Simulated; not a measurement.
# Tm2Se2, PBE +U: a self-consistent calculation at fixed positions

Program: an electronic-structure code (development build), plane waves with its own PAW datasets. The cell matches entry 1538171 of the Crystallography Open Database, at 0.962 times its volume per atom.

## Input

Lengths are in Å, energies in eV and positions fractional. Keys for the starting density, mixing and convergence are left out.

```yaml
crystal:
  lattice:
    - [2.78369987, 5.56739974, 2.78369987]
    - [2.78369987, 0.0, 2.78369987]
    - [-2.78369987, 0.0, 2.78369987]
  atoms:
    - { symbol: Tm, position: [0.0, 0.5, 0.5] }
    - { symbol: Tm, position: [0.5, 0.5, 0.0] }
    - { symbol: Se, position: [0.0, 0.0, 0.0] }
    - { symbol: Se, position: [0.5, 0.0, 0.5] }
kpoints:
  mp_grid: { grid: [3, 6, 5], shift: [0.0, 0.0, 0.0] }
magnetization:
  spin_polarized: true
scf:
  occupations: { method: fermi_dirac }
hamiltonian:
  pseudopotentials: { kind: paw }
  xc: pbe
  hubbard:
    projectors: all-electron-ortho-atomic
    sites: [{ species: Tm, l: f, u_eff: 7.18 }]
basis:
  ecutwfc: 420
```

## Result

- Free energy: -36767.2140 eV per cell, -9191.8035 eV per atom (its zero depends on the PAW datasets)
- Energy extrapolated to zero smearing: -36767.2093 eV per cell
- Valence electrons: 78
- k-points at the start of the run: 46 (the crystal's symmetry wasn't imposed)
- Spin: collinear
- Total spin moment of the cell: about 2.0 μB

Electrons near each atom are the smooth valence density's integral over a sphere (radii in Å: Tm 1.40, Se 1.40). The spheres may overlap, only waves up to 11 Å⁻¹ are summed, and the values aren't ionic charges. The spin moments are the program's own, from other spheres that don't overlap.

| Atom | Electrons | Spin moment, μB |
|---|---|---|
| Tm 1 | 21.06 | 1.02 |
| Tm 2 | 21.06 | 1.02 |
| Se 3 | 15.28 | 0.00 |
| Se 4 | 15.28 | 0.00 |

Long-wave Fourier components of the smooth valence density, as its integral over the cell times exp(-iG·r), in electrons:

| h k l | d, Å | Re | Im |
|---|---|---|---|
| 0 1 0 | 3.214 | -10.1 | 0.00 |
| 1 0 1 | 3.214 | -10.1 | 0.00 |
| 1 0 -1 | 3.214 | -10.1 | 0.00 |
| 2 1 0 | 3.214 | -10.1 | 0.00 |
| 1 1 1 | 2.784 | 51.3 | 0.00 |
| 1 1 -1 | 2.784 | 51.3 | 0.00 |
| 2 0 0 | 2.784 | 51.3 | 0.00 |
| 2 2 0 | 1.968 | 38.3 | 0.00 |
| 0 0 2 | 1.968 | 38.3 | 0.00 |
| 1 -1 1 | 1.968 | 38.3 | 0.00 |
| 1 -1 -1 | 1.968 | 38.3 | 0.00 |
| 3 1 1 | 1.968 | 38.3 | 0.00 |
| 3 1 -1 | 1.968 | 38.3 | 0.00 |
| 1 2 -1 | 1.679 | -6.54 | 0.00 |

This state isn't known to be the ground state. An open f shell has many self-consistent states, and a run often ends in a higher one.
